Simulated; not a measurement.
# WYNa2S4, r2SCAN: a self-consistent calculation at fixed positions

Program: an electronic-structure code (development build), plane waves with its own PAW datasets. The cell is a crystal's, with a point defect. It was generated, and needn't be a real material.

## Input

Lengths are in Å, energies in eV and positions fractional. Keys for the starting density, mixing and convergence are left out.

```yaml
crystal:
  lattice:
    - [5.966252, 3.450932, 0.012016]
    - [-1.988942, 3.451264, 0.004997]
    - [1.994619, 1.163347, 6.655055]
  atoms:
    - { symbol: W, position: [0.00152, 0.50558, 0.499842] }
    - { symbol: "Y", position: [0.502044, 0.004826, 0.498214] }
    - { symbol: Na, position: [0.999046, 0.016047, 0.993618] }
    - { symbol: Na, position: [0.499109, 0.502055, 0.007022] }
    - { symbol: S, position: [0.250963, 0.509509, 0.724504] }
    - { symbol: S, position: [0.753645, 0.9875, 0.729101] }
    - { symbol: S, position: [0.232071, 0.999857, 0.278694] }
    - { symbol: S, position: [0.741936, 0.49367, 0.262539] }
kpoints:
  mp_grid: { grid: [3, 5, 3], shift: [0.5, 0.0, 0.0] }
magnetization:
  spin_polarized: false
scf:
  occupations: { method: cold, width: 0.0286 }
  lower_state_search: "off"
hamiltonian:
  pseudopotentials: { kind: paw }
  xc: r2scan
total_charge: -1
basis:
  ecutwfc: 500
```

## Result

- Free energy: -20859.1639 eV per cell, -2607.3955 eV per atom (its zero depends on the PAW datasets)
- Energy extrapolated to zero smearing: -20859.1638 eV per cell
- Valence electrons: 68
- k-points at the start of the run: 23
- Spin: not polarised

Electrons near each atom are the smooth valence density's integral over a sphere (radii in Å: W 1.40, Y 1.40, Na 1.40, S 1.32). The spheres may overlap, only waves up to 11 Å⁻¹ are summed, and the values aren't ionic charges.

| Atom | Electrons |
|---|---|
| W 1 | 12.03 |
| Y 2 | 8.85 |
| Na 3 | 8.27 |
| Na 4 | 8.25 |
| S 5 | 5.43 |
| S 6 | 5.38 |
| S 7 | 5.39 |
| S 8 | 5.42 |

Long-wave Fourier components of the smooth valence density, as its integral over the cell times exp(-iG·r), in electrons:

| h k l | d, Å | Re | Im |
|---|---|---|---|
| 0 0 1 | 6.651 | -7.53 | -0.16 |
| 1 0 0 | 6.508 | 3.44 | 0.04 |
| 1 0 1 | 5.680 | -2.94 | 1.19 |
| 1 0 -1 | 4.034 | -2.75 | 0.01 |
| 0 1 0 | 3.983 | -2.67 | -0.13 |
| 1 0 2 | 3.459 | 2.61 | 0.91 |
| 0 1 1 | 3.421 | 1.60 | -0.19 |
| 0 1 -1 | 3.414 | 2.69 | -1.37 |
| 1 1 0 | 3.398 | 0.34 | -0.06 |
| 2 0 1 | 3.398 | 0.18 | 0.41 |
| 1 -1 0 | 3.396 | 0.18 | 0.57 |
| 0 0 2 | 3.325 | 15.5 | -0.11 |
| 1 1 1 | 3.265 | 15.2 | -1.99 |
| 1 -1 1 | 3.257 | 15.1 | 0.88 |

This state isn't known to be the ground state.
